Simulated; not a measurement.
# EuSe, r2SCAN: a self-consistent calculation at fixed positions

Program: an electronic-structure code (development build), plane waves with its own PAW datasets. The cell is a known structure type with other elements put in, at an estimated volume. It was generated, and needn't be a real material.

## Input

Lengths are in Å, energies in eV and positions fractional. Keys for the starting density, mixing and convergence are left out.

```yaml
crystal:
  lattice:
    - [0.0, 2.948849, 2.948849]
    - [2.948849, 0.0, 2.948849]
    - [2.948849, 2.948849, 0.0]
  atoms:
    - { symbol: Eu, position: [0.0, 0.0, 0.0] }
    - { symbol: Se, position: [0.5, 0.5, 0.5] }
kpoints:
  mp_grid: { grid: [5, 5, 5], shift: [0.0, 0.0, 0.0] }
magnetization:
  spin_polarized: false
scf:
  occupations: { method: fermi_dirac }
  lower_state_search: standard
hamiltonian:
  pseudopotentials: { kind: paw }
  xc: r2scan
basis:
  ecutwfc: 500
```

## Result

- Free energy: -14255.4151 eV per cell, -7127.7075 eV per atom (its zero depends on the PAW datasets)
- Energy extrapolated to zero smearing: -14255.3440 eV per cell
- Valence electrons: 33
- k-points at the start of the run: 63 (the crystal's symmetry wasn't imposed)
- Spin: not polarised

Electrons near each atom are the smooth valence density's integral over a sphere (radii in Å: Eu 1.40, Se 1.40). The spheres may overlap, only waves up to 11 Å⁻¹ are summed, and the values aren't ionic charges.

| Atom | Electrons |
|---|---|
| Eu 1 | 14.81 |
| Se 2 | 15.23 |

Long-wave Fourier components of the smooth valence density, as its integral over the cell times exp(-iG·r), in electrons:

| h k l | d, Å | Re | Im |
|---|---|---|---|
| 0 1 0 | 3.405 | -1.13 | 0.00 |
| 1 0 0 | 3.405 | -1.12 | 0.00 |
| 0 0 1 | 3.405 | -1.12 | 0.00 |
| 1 1 1 | 3.405 | -1.12 | 0.00 |
| 0 1 1 | 2.949 | 20.3 | 0.00 |
| 1 0 1 | 2.949 | 20.3 | 0.00 |
| 1 1 0 | 2.949 | 20.3 | 0.00 |
| 1 -1 0 | 2.085 | 14.4 | 0.00 |
| 0 1 -1 | 2.085 | 14.4 | 0.00 |
| 1 0 -1 | 2.085 | 14.4 | 0.00 |
| 1 2 1 | 2.085 | 14.4 | 0.00 |
| 2 1 1 | 2.085 | 14.4 | 0.00 |
| 1 1 2 | 2.085 | 14.4 | 0.00 |
| 1 -1 1 | 1.778 | -1.97 | 0.00 |

This state isn't known to be the ground state.
